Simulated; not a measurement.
# Pb6Zr2Se8, r2SCAN: a self-consistent calculation at fixed positions

Program: an electronic-structure code (development build), plane waves with its own PAW datasets. The cell is a slab in vacuum. It was generated, and needn't be a real material.

## Input

Lengths are in Å, energies in eV and positions fractional. Keys for the starting density, mixing and convergence are left out.

```yaml
crystal:
  lattice:
    - [7.245999, 0.0, 0.0]
    - [0.385015, 8.758541, 0.0]
    - [0.0, 0.0, 18.014271]
  atoms:
    - { symbol: Pb, position: [0.077157, 0.200059, 0.382534] }
    - { symbol: Pb, position: [0.616559, 0.940469, 0.377] }
    - { symbol: Pb, position: [0.893224, 0.424295, 0.16328] }
    - { symbol: Pb, position: [0.895804, 0.88564, 0.181758] }
    - { symbol: Pb, position: [0.333935, 0.199464, 0.164363] }
    - { symbol: Pb, position: [0.456294, 0.707126, 0.165058] }
    - { symbol: Zr, position: [0.091297, 0.686049, 0.385702] }
    - { symbol: Zr, position: [0.580189, 0.436805, 0.362019] }
    - { symbol: Se, position: [0.050084, 0.146691, 0.043073] }
    - { symbol: Se, position: [0.764418, 0.657985, 0.28859] }
    - { symbol: Se, position: [0.299091, 0.450774, 0.28693] }
    - { symbol: Se, position: [0.556995, 0.955507, 0.042458] }
    - { symbol: Se, position: [0.595569, 0.388293, 0.06202] }
    - { symbol: Se, position: [0.248285, 0.88672, 0.280383] }
    - { symbol: Se, position: [0.779492, 0.239703, 0.302789] }
    - { symbol: Se, position: [0.088891, 0.723254, 0.059961] }
kpoints:
  mp_grid: { grid: [3, 2, 1], shift: [0.5, 0.5, 0.0] }
magnetization:
  spin_polarized: false
scf:
  occupations: { method: fermi_dirac }
  lower_state_search: "off"
hamiltonian:
  pseudopotentials: { kind: paw }
  xc: r2scan
basis:
  ecutwfc: 500
```

## Result

- Free energy: -123737.8803 eV per cell, -7733.6175 eV per atom (its zero depends on the PAW datasets)
- Energy extrapolated to zero smearing: -123737.5757 eV per cell
- Valence electrons: 236
- k-points at the start of the run: 3
- Spin: not polarised

Electrons near each atom are the smooth valence density's integral over a sphere (radii in Å: Pb 1.40, Zr 1.40, Se 1.40). The spheres may overlap, only waves up to 11 Å⁻¹ are summed, and the values aren't ionic charges.

| Atom | Electrons |
|---|---|
| Pb 1 | 11.91 |
| Pb 2 | 11.83 |
| Pb 3 | 11.83 |
| Pb 4 | 11.82 |
| Pb 5 | 11.79 |
| Pb 6 | 11.80 |
| Zr 7 | 9.64 |
| Zr 8 | 10.03 |
| Se 9 | 14.64 |
| Se 10 | 15.04 |
| Se 11 | 15.10 |
| Se 12 | 14.63 |
| Se 13 | 14.74 |
| Se 14 | 14.93 |
| Se 15 | 15.18 |
| Se 16 | 14.71 |

Long-wave Fourier components of the smooth valence density, as its integral over the cell times exp(-iG·r), in electrons:

| h k l | d, Å | Re | Im |
|---|---|---|---|
| 0 0 1 | 18.014 | 35.1 | -164 |
| 0 0 2 | 9.007 | -30.3 | -4.22 |
| 0 1 0 | 8.758 | -0.03 | 1.16 |
| 0 1 1 | 7.877 | 13.2 | 8.34 |
| 0 1 -1 | 7.877 | 5.00 | -8.98 |
| 1 0 0 | 7.239 | 2.99 | 4.54 |
| 1 0 1 | 6.717 | 1.53 | -2.98 |
| 1 0 -1 | 6.717 | -5.39 | -0.85 |
| 0 1 2 | 6.279 | 22.5 | -12.2 |
| 0 1 -2 | 6.279 | 15.0 | -5.29 |
| 0 0 3 | 6.005 | 53.4 | -34.4 |
| 1 1 0 | 5.704 | 11.7 | -8.18 |
| 1 0 2 | 5.643 | -2.42 | 0.57 |
| 1 0 -2 | 5.643 | 6.88 | -2.13 |

This state isn't known to be the ground state.
